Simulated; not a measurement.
# Pd6I2, LDA with spin-orbit coupling: a self-consistent calculation at fixed positions

Program: an electronic-structure code (development build), plane waves with its own PAW datasets. The cell is a known structure type with other elements put in, at an estimated volume. It was generated, and needn't be a real material.

## Input

Lengths are in Å, energies in eV and positions fractional. Keys for the starting density, mixing and convergence are left out.

```yaml
crystal:
  lattice:
    - [6.263787, 0.0, 0.0]
    - [-3.131893, 5.424601, 0.0]
    - [0.0, 0.0, 4.57193]
  atoms:
    - { symbol: Pd, position: [0.833, 0.666, 0.25] }
    - { symbol: Pd, position: [0.167, 0.833, 0.75] }
    - { symbol: Pd, position: [0.334, 0.167, 0.25] }
    - { symbol: Pd, position: [0.167, 0.334, 0.75] }
    - { symbol: Pd, position: [0.833, 0.167, 0.25] }
    - { symbol: Pd, position: [0.666, 0.833, 0.75] }
    - { symbol: I, position: [0.3333, 0.6667, 0.25] }
    - { symbol: I, position: [0.6666, 0.3333, 0.75] }
kpoints:
  mp_grid: { grid: [4, 4, 4], shift: [0.0, 0.0, 0.0] }
magnetization:
  noncollinear: true
  spin_orbit: true
scf:
  occupations: { method: cold, width: 0.2553 }
hamiltonian:
  pseudopotentials: { kind: paw_fr }
  xc: lda
basis:
  ecutwfc: 420
```

## Result

- Free energy: -55794.2652 eV per cell, -6974.2831 eV per atom (its zero depends on the PAW datasets)
- Energy extrapolated to zero smearing: -55794.2911 eV per cell
- Valence electrons: 142
- k-points at the start of the run: 21
- Spin: spinor wavefunctions, with every site's spin moment under 0.01 μB

Electrons near each atom are the smooth valence density's integral over a sphere (radii in Å: Pd 1.40, I 1.40). The spheres may overlap, only waves up to 11 Å⁻¹ are summed, and the values aren't ionic charges.

| Atom | Electrons |
|---|---|
| Pd 1 | 17.10 |
| Pd 2 | 17.10 |
| Pd 3 | 17.10 |
| Pd 4 | 17.10 |
| Pd 5 | 17.10 |
| Pd 6 | 17.10 |
| I 7 | 14.96 |
| I 8 | 14.96 |

Long-wave Fourier components of the smooth valence density, as its integral over the cell times exp(-iG·r), in electrons:

| h k l | d, Å | Re | Im |
|---|---|---|---|
| 0 1 0 | 5.425 | 1.38 | 0.00 |
| 1 0 0 | 5.425 | 1.37 | 0.00 |
| 1 -1 0 | 5.425 | 1.37 | 0.00 |
| 0 1 1 | 3.496 | -3.06 | 0.00 |
| 0 1 -1 | 3.496 | 3.06 | 0.00 |
| 1 0 1 | 3.496 | 3.06 | -0.01 |
| 1 0 -1 | 3.496 | -3.06 | 0.01 |
| 1 -1 1 | 3.496 | -3.06 | 0.01 |
| 1 -1 -1 | 3.496 | 3.06 | -0.01 |
| 1 1 0 | 3.132 | -3.29 | 0.01 |
| 1 -2 0 | 3.132 | -3.29 | 0.01 |
| 2 -1 0 | 3.132 | -3.29 | 0.01 |
| 0 2 0 | 2.712 | -41.1 | 0.00 |
| 2 0 0 | 2.712 | -41.1 | -0.01 |

This state isn't known to be the ground state.
